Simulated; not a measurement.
# Br3AlCs, a composed functional: a self-consistent calculation at fixed positions

Program: an electronic-structure code (development build), plane waves with its own PAW datasets. The cell is a known structure type with other elements put in, at an estimated volume. It was generated, and needn't be a real material.

## Input

Lengths are in Å, energies in eV and positions fractional. Keys for the starting density, mixing and convergence are left out.

```yaml
crystal:
  lattice:
    - [5.621809, 0.0, 0.0]
    - [0.0, 5.621809, 0.0]
    - [0.0, 0.0, 5.621809]
  atoms:
    - { symbol: Br, position: [0.0, 0.5, 0.5] }
    - { symbol: Br, position: [0.5, 0.0, 0.5] }
    - { symbol: Br, position: [0.5, 0.5, 0.0] }
    - { symbol: Al, position: [0.5, 0.5, 0.5] }
    - { symbol: Cs, position: [0.0, 0.0, 0.0] }
kpoints:
  mp_grid: { grid: [3, 3, 3], shift: [0.0, 0.0, 0.0] }
magnetization:
  spin_polarized: false
scf:
  occupations: { method: fermi_dirac, width: 0.1032 }
  lower_state_search: "off"
hamiltonian:
  pseudopotentials: { kind: paw }
  xc: { exchange: b88, correlation: pbe }
basis:
  ecutwfc: 420
```

## Result

- Free energy: -14624.4671 eV per cell, -2924.8934 eV per atom (its zero depends on the PAW datasets)
- Energy extrapolated to zero smearing: -14624.4339 eV per cell
- Valence electrons: 33
- k-points at the start of the run: 4
- Spin: not polarised

Electrons near each atom are the smooth valence density's integral over a sphere (radii in Å: Br 1.40, Al 1.40, Cs 1.40). The spheres may overlap, only waves up to 11 Å⁻¹ are summed, and the values aren't ionic charges.

| Atom | Electrons |
|---|---|
| Br 1 | 6.06 |
| Br 2 | 6.06 |
| Br 3 | 6.06 |
| Al 4 | 1.62 |
| Cs 5 | 6.68 |

Long-wave Fourier components of the smooth valence density, as its integral over the cell times exp(-iG·r), in electrons:

| h k l | d, Å | Re | Im |
|---|---|---|---|
| 0 0 1 | 5.622 | -0.93 | 0.00 |
| 0 1 0 | 5.622 | -0.93 | 0.00 |
| 1 0 0 | 5.622 | -0.93 | 0.00 |
| 0 1 1 | 3.975 | 1.28 | 0.00 |
| 0 1 -1 | 3.975 | 1.28 | 0.00 |
| 1 0 1 | 3.975 | 1.28 | 0.00 |
| 1 0 -1 | 3.975 | 1.28 | 0.00 |
| 1 1 0 | 3.975 | 1.28 | 0.00 |
| 1 -1 0 | 3.975 | 1.28 | 0.00 |
| 1 1 1 | 3.246 | 12.8 | 0.00 |
| 1 1 -1 | 3.246 | 12.8 | 0.00 |
| 1 -1 1 | 3.246 | 12.8 | 0.00 |
| 1 -1 -1 | 3.246 | 12.8 | 0.00 |
| 0 0 2 | 2.811 | 10.4 | 0.00 |

This state isn't known to be the ground state.
